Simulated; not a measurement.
# Ir4B3Rh3Lu, RPBE: a self-consistent calculation at fixed positions

Program: an electronic-structure code (development build), plane waves with its own PAW datasets. The cell is a stack of two films. It was generated, and needn't be a real material.

## Input

Lengths are in Å, energies in eV and positions fractional. Keys for the starting density, mixing and convergence are left out.

```yaml
crystal:
  lattice:
    - [4.170021, -0.173468, -0.038261]
    - [0.393923, 4.068089, -0.026388]
    - [-0.072214, -0.040766, 7.813654]
  atoms:
    - { symbol: Ir, position: [0.240857, 0.603685, 0.152396] }
    - { symbol: Ir, position: [0.117453, 0.133998, 0.381316] }
    - { symbol: Ir, position: [0.72403, 0.741375, 0.299366] }
    - { symbol: Ir, position: [0.868964, 0.196735, 0.079333] }
    - { symbol: B, position: [0.389249, 0.082625, 0.105996] }
    - { symbol: B, position: [0.588767, 0.281253, 0.337072] }
    - { symbol: Rh, position: [0.882523, 0.862216, 0.583848] }
    - { symbol: Rh, position: [0.872128, 0.373573, 0.817047] }
    - { symbol: Rh, position: [0.376138, 0.3858, 0.580834] }
    - { symbol: Lu, position: [0.382077, 0.879108, 0.822166] }
    - { symbol: B, position: [0.88694, 0.37416, 0.586599] }
kpoints:
  mp_grid: { grid: [4, 5, 3], shift: [0.5, 0.5, 0.5] }
magnetization:
  spin_polarized: false
scf:
  occupations: { method: fermi_dirac }
  lower_state_search: "off"
hamiltonian:
  pseudopotentials: { kind: paw }
  xc: rpbe
basis:
  ecutwfc: 420
```

## Result

- Free energy: -82234.4120 eV per cell, -7475.8556 eV per atom (its zero depends on the PAW datasets)
- Energy extrapolated to zero smearing: -82234.2887 eV per cell
- Valence electrons: 153
- k-points at the start of the run: 30
- Spin: not polarised

Electrons near each atom are the smooth valence density's integral over a sphere (radii in Å: Ir 1.40, B 1.15, Rh 1.40, Lu 1.40). The spheres may overlap, only waves up to 11 Å⁻¹ are summed, and the values aren't ionic charges.

| Atom | Electrons |
|---|---|
| Ir 1 | 16.65 |
| Ir 2 | 17.24 |
| Ir 3 | 16.83 |
| Ir 4 | 16.82 |
| B 5 | 3.34 |
| B 6 | 3.46 |
| Rh 7 | 17.27 |
| Rh 8 | 17.14 |
| Rh 9 | 17.18 |
| Lu 10 | 23.18 |
| B 11 | 4.09 |

Long-wave Fourier components of the smooth valence density, as its integral over the cell times exp(-iG·r), in electrons:

| h k l | d, Å | Re | Im |
|---|---|---|---|
| 0 0 1 | 7.812 | -5.84 | 2.87 |
| 1 0 0 | 4.167 | 9.68 | -2.76 |
| 0 1 0 | 4.081 | 5.67 | 0.46 |
| 0 0 2 | 3.906 | -13.5 | -1.33 |
| 1 0 -1 | 3.704 | -5.95 | 9.26 |
| 1 0 1 | 3.650 | 0.44 | -11.0 |
| 0 1 -1 | 3.634 | -1.13 | -4.23 |
| 0 1 1 | 3.600 | -1.42 | 3.51 |
| 1 1 0 | 2.999 | 3.88 | -14.9 |
| 1 0 -2 | 2.875 | 8.11 | 5.75 |
| 1 -1 0 | 2.839 | -0.56 | 14.7 |
| 0 1 -2 | 2.838 | 5.05 | -31.6 |
| 1 0 2 | 2.825 | 8.93 | -5.13 |
| 1 1 -1 | 2.820 | -0.37 | -19.6 |

This state isn't known to be the ground state.
